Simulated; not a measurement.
# Ag2S4Fe2, B3LYP5: a self-consistent calculation at fixed positions

Program: an electronic-structure code (development build), plane waves with its own PAW datasets. The cell matches entry 1509337 of the Crystallography Open Database, at 1.006 times its volume per atom.

## Input

Lengths are in Å, energies in eV and positions fractional. Keys for the starting density, mixing and convergence are left out.

```yaml
crystal:
  lattice:
    - [0.0, 5.671385, 0.0]
    - [5.671385, 0.0, 0.0]
    - [2.835692, 2.835692, -5.160359]
  atoms:
    - { symbol: Ag, position: [0.0, 0.0, 0.0] }
    - { symbol: Ag, position: [0.75, 0.25, 0.5] }
    - { symbol: S, position: [0.375, 0.415, 0.75] }
    - { symbol: S, position: [0.585, 0.125, 0.25] }
    - { symbol: S, position: [0.875, 0.835, 0.75] }
    - { symbol: S, position: [0.165, 0.625, 0.25] }
    - { symbol: Fe, position: [0.5, 0.5, 0.0] }
    - { symbol: Fe, position: [0.25, 0.75, 0.5] }
kpoints:
  mp_grid: { grid: [2, 2, 2], shift: [0, 0, 0] }
magnetization:
  spin_polarized: false
scf:
  occupations: { method: fermi_dirac }
hamiltonian:
  pseudopotentials: { kind: paw }
  xc: b3lyp5
basis:
  ecutwfc: 420
```

## Result

The hybrid ran on the mesh above. Its free energy and density were then corrected to a 4×4×4 mesh, by adding the change that a BLYP run showed between the two meshes.

- Free energy: -27784.2910 eV per cell, -3473.0364 eV per atom (its zero depends on the PAW datasets)
- Valence electrons: 94
- k-points at the start of the run: 4
- Spin: not polarised

Electrons near each atom are the smooth valence density's integral over a sphere (radii in Å: Ag 1.40, S 1.32, Fe 1.40). The spheres may overlap, only waves up to 11 Å⁻¹ are summed, and the values aren't ionic charges.

| Atom | Electrons |
|---|---|
| Ag 1 | 18.08 |
| Ag 2 | 18.08 |
| S 3 | 5.42 |
| S 4 | 5.42 |
| S 5 | 5.42 |
| S 6 | 5.42 |
| Fe 7 | 15.78 |
| Fe 8 | 15.78 |

Long-wave Fourier components of the smooth valence density, as its integral over the cell times exp(-iG·r), in electrons:

| h k l | d, Å | Re | Im |
|---|---|---|---|
| 0 1 0 | 4.970 | 0.69 | -0.69 |
| 0 1 1 | 4.970 | 0.69 | 0.69 |
| 1 0 0 | 4.970 | 0.69 | 0.69 |
| 1 0 1 | 4.970 | 0.69 | -0.69 |
| 1 1 0 | 3.167 | 49.7 | 11.1 |
| 1 1 2 | 3.167 | 49.7 | -11.1 |
| 1 -1 1 | 3.167 | 49.7 | 11.1 |
| 1 -1 -1 | 3.167 | 49.7 | -11.1 |
| 0 1 2 | 2.941 | 2.17 | -2.17 |
| 0 1 -1 | 2.941 | 2.17 | 2.17 |
| 1 0 2 | 2.941 | 2.17 | 2.17 |
| 1 0 -1 | 2.941 | 2.17 | -2.17 |
| 0 2 1 | 2.836 | 37.6 | 0.00 |
| 2 0 1 | 2.836 | 37.6 | 0.00 |

This state isn't known to be the ground state.
